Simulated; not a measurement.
# Cr3P3Nb3, r2SCAN: a self-consistent calculation at fixed positions

Program: an electronic-structure code (development build), plane waves with its own PAW datasets. The cell is a known structure type with other elements put in, at an estimated volume. It was generated, and needn't be a real material.

## Input

Lengths are in Å, energies in eV and positions fractional. Keys for the starting density, mixing and convergence are left out.

```yaml
crystal:
  lattice:
    - [6.481594, 0.0, 0.0]
    - [-3.240797, 5.613225, 0.0]
    - [0.0, 0.0, 3.331643]
  atoms:
    - { symbol: Cr, position: [0.2536, 0.0, 0.0] }
    - { symbol: Cr, position: [0.7464, 0.7464, 0.0] }
    - { symbol: Cr, position: [0.0, 0.2536, 0.0] }
    - { symbol: P, position: [0.3333, 0.6667, 0.0] }
    - { symbol: P, position: [0.6667, 0.3333, 0.0] }
    - { symbol: Nb, position: [0.5937, 0.0, 0.5] }
    - { symbol: Nb, position: [0.4063, 0.4063, 0.5] }
    - { symbol: Nb, position: [0.0, 0.5937, 0.5] }
    - { symbol: P, position: [0.0, 0.0, 0.5] }
kpoints:
  mp_grid: { grid: [3, 3, 5], shift: [0.0, 0.0, 0.0] }
magnetization:
  spin_polarized: false
scf:
  occupations: { method: gaussian, width: 0.1689 }
  lower_state_search: "off"
hamiltonian:
  pseudopotentials: { kind: paw }
  xc: r2scan
basis:
  ecutwfc: 500
```

## Result

- Free energy: -26122.8029 eV per cell, -2902.5337 eV per atom (its zero depends on the PAW datasets)
- Energy extrapolated to zero smearing: -26122.7662 eV per cell
- Valence electrons: 96
- k-points at the start of the run: 12
- Spin: not polarised

Electrons near each atom are the smooth valence density's integral over a sphere (radii in Å: Cr 1.40, P 1.39, Nb 1.40). The spheres may overlap, only waves up to 11 Å⁻¹ are summed, and the values aren't ionic charges.

| Atom | Electrons |
|---|---|
| Cr 1 | 13.93 |
| Cr 2 | 13.93 |
| Cr 3 | 13.93 |
| P 4 | 5.25 |
| P 5 | 5.25 |
| Nb 6 | 11.53 |
| Nb 7 | 11.53 |
| Nb 8 | 11.53 |
| P 9 | 5.44 |

Long-wave Fourier components of the smooth valence density, as the integral over the cell of the density times exp(-iG·r), in electrons:

| h k l | d, Å | Re | Im |
|---|---|---|---|
| 1 -1 0 | 5.613 | 4.79 | 0.00 |
| 0 1 0 | 5.613 | 4.79 | 0.00 |
| 1 0 0 | 5.613 | 4.79 | 0.00 |
| 0 0 1 | 3.332 | 9.76 | 0.00 |
| 1 -2 0 | 3.241 | -13.6 | -5.28 |
| 2 -1 0 | 3.241 | -13.6 | 5.28 |
| 1 1 0 | 3.241 | -13.6 | -5.28 |
| 1 -1 1 | 2.865 | 9.77 | 0.00 |
| 1 -1 -1 | 2.865 | 9.77 | 0.00 |
| 0 1 1 | 2.865 | 9.77 | 0.00 |
| 0 1 -1 | 2.865 | 9.77 | 0.00 |
| 1 0 1 | 2.865 | 9.77 | 0.00 |
| 1 0 -1 | 2.865 | 9.77 | 0.00 |
| 2 -2 0 | 2.807 | 2.08 | 0.00 |

This state isn't known to be the ground state. Spin polarisation was switched off, and a magnetic state may lie much lower.
